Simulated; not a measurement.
# K2AlBi5, PBE0: a self-consistent calculation at fixed positions

Program: an electronic-structure code (development build), plane waves with its own PAW datasets. The cell is a known structure type with other elements put in, at an estimated volume. It was generated, and needn't be a real material.

## Input

Lengths are in Å, energies in eV and positions fractional. Keys for the starting density, mixing and convergence are left out.

```yaml
crystal:
  lattice:
    - [7.113308, 0.0, 0.0]
    - [0.0, 7.113308, 0.0]
    - [0.0, 0.0, 4.411086]
  atoms:
    - { symbol: K, position: [0.0, 0.5, 0.5] }
    - { symbol: K, position: [0.5, 0.0, 0.5] }
    - { symbol: Al, position: [0.0, 0.0, 0.0] }
    - { symbol: Bi, position: [0.0, 0.0, 0.5] }
    - { symbol: Bi, position: [0.219, 0.219, 0.0] }
    - { symbol: Bi, position: [0.781, 0.219, 0.0] }
    - { symbol: Bi, position: [0.781, 0.781, 0.0] }
    - { symbol: Bi, position: [0.219, 0.781, 0.0] }
kpoints:
  mp_grid: { grid: [2, 2, 2], shift: [0, 0, 0] }
magnetization:
  spin_polarized: false
scf:
  occupations: { method: fermi_dirac, width: 0.1382 }
hamiltonian:
  pseudopotentials: { kind: paw }
  xc: pbe0
basis:
  ecutwfc: 420
```

## Result

The hybrid ran on the mesh above. Its free energy and density were then corrected to a 3×3×4 mesh, by adding the change that a PBE run showed between the two meshes.

- Free energy: -65587.0406 eV per cell, -8198.3801 eV per atom (its zero depends on the PAW datasets)
- Valence electrons: 96
- k-points at the start of the run: 6
- Spin: not polarised

Electrons near each atom are the smooth valence density's integral over a sphere (radii in Å: K 1.40, Al 1.40, Bi 1.40). The spheres may overlap, only waves up to 11 Å⁻¹ are summed, and the values aren't ionic charges.

| Atom | Electrons |
|---|---|
| K 1 | 7.94 |
| K 2 | 7.94 |
| Al 3 | 4.96 |
| Bi 4 | 13.45 |
| Bi 5 | 13.18 |
| Bi 6 | 13.18 |
| Bi 7 | 13.18 |
| Bi 8 | 13.18 |

Long-wave Fourier components of the smooth valence density, as its integral over the cell times exp(-iG·r), in electrons:

| h k l | d, Å | Re | Im |
|---|---|---|---|
| 0 1 0 | 7.113 | 25.5 | 0.00 |
| 1 0 0 | 7.113 | 25.5 | 0.00 |
| 1 1 0 | 5.030 | 1.14 | 0.00 |
| 1 -1 0 | 5.030 | 1.14 | 0.00 |
| 0 0 1 | 4.411 | 21.1 | 0.00 |
| 0 1 1 | 3.749 | -1.03 | 0.00 |
| 0 1 -1 | 3.749 | -1.03 | 0.00 |
| 1 0 1 | 3.749 | -1.03 | 0.00 |
| 1 0 -1 | 3.749 | -1.03 | 0.00 |
| 0 2 0 | 3.557 | -12.6 | 0.00 |
| 2 0 0 | 3.557 | -12.6 | 0.00 |
| 1 1 1 | 3.316 | 4.33 | 0.00 |
| 1 1 -1 | 3.316 | 4.33 | 0.00 |
| 1 -1 1 | 3.316 | 4.33 | 0.00 |

This state isn't known to be the ground state.
